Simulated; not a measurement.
# La2Yb2F8, r2SCAN: a self-consistent calculation at fixed positions

Program: an electronic-structure code (development build), plane waves with its own PAW datasets. The cell is a known structure type with other elements put in, at an estimated volume. It was generated, and needn't be a real material.

## Input

Lengths are in Å, energies in eV and positions fractional. Keys for the starting density, mixing and convergence are left out.

```yaml
crystal:
  lattice:
    - [0.0, 5.474599, 0.0]
    - [5.474599, 0.0, 0.0]
    - [2.737299, 2.737299, -5.645763]
  atoms:
    - { symbol: La, position: [0.375, 0.125, 0.75] }
    - { symbol: La, position: [0.625, 0.875, 0.25] }
    - { symbol: Yb, position: [0.875, 0.625, 0.75] }
    - { symbol: Yb, position: [0.125, 0.375, 0.25] }
    - { symbol: F, position: [0.8725, 0.673, 0.0872] }
    - { symbol: F, position: [0.173, 0.0403, 0.5872] }
    - { symbol: F, position: [0.5403, 0.2398, 0.0872] }
    - { symbol: F, position: [0.7398, 0.3725, 0.5872] }
    - { symbol: F, position: [0.1275, 0.327, 0.9128] }
    - { symbol: F, position: [0.827, 0.9597, 0.4128] }
    - { symbol: F, position: [0.4597, 0.7602, 0.9128] }
    - { symbol: F, position: [0.2602, 0.6275, 0.4128] }
kpoints:
  mp_grid: { grid: [4, 4, 3], shift: [0.0, 0.0, 0.5] }
magnetization:
  spin_polarized: false
scf:
  occupations: { method: methfessel_paxton, width: 0.0155 }
  lower_state_search: standard
hamiltonian:
  pseudopotentials: { kind: paw }
  xc: r2scan
basis:
  ecutwfc: 500
```

## Result

- Free energy: -46634.5336 eV per cell, -3886.2111 eV per atom (its zero depends on the PAW datasets)
- Energy extrapolated to zero smearing: -46634.5335 eV per cell
- Valence electrons: 126
- k-points at the start of the run: 26
- Spin: not polarised

Electrons near each atom are the smooth valence density's integral over a sphere (radii in Å: La 1.40, Yb 1.40, F 0.96). The spheres may overlap, only waves up to 11 Å⁻¹ are summed, and the values aren't ionic charges.

| Atom | Electrons |
|---|---|
| La 1 | 8.99 |
| La 2 | 8.99 |
| Yb 3 | 22.17 |
| Yb 4 | 22.17 |
| F 5 | 6.85 |
| F 6 | 6.85 |
| F 7 | 6.85 |
| F 8 | 6.85 |
| F 9 | 6.85 |
| F 10 | 6.85 |
| F 11 | 6.85 |
| F 12 | 6.85 |

Long-wave Fourier components of the smooth valence density, as its integral over the cell times exp(-iG·r), in electrons:

| h k l | d, Å | Re | Im |
|---|---|---|---|
| 0 1 0 | 4.926 | -20.1 | 0.00 |
| 0 1 1 | 4.926 | -20.1 | 0.00 |
| 1 0 0 | 4.926 | 20.1 | 0.00 |
| 1 0 1 | 4.926 | -20.1 | 0.00 |
| 1 1 2 | 3.193 | 40.9 | 0.00 |
| 1 -1 -1 | 3.193 | -40.9 | 0.00 |
| 1 1 0 | 3.193 | -40.9 | 0.00 |
| 1 -1 1 | 3.193 | 40.9 | 0.00 |
| 0 1 2 | 3.102 | 6.50 | 0.00 |
| 0 1 -1 | 3.102 | 6.50 | 0.00 |
| 1 0 2 | 3.102 | -6.50 | 0.00 |
| 1 0 -1 | 3.102 | 6.50 | 0.00 |
| 0 0 2 | 2.823 | -19.8 | 0.00 |
| 0 2 1 | 2.737 | 9.19 | 0.00 |

This state isn't known to be the ground state.
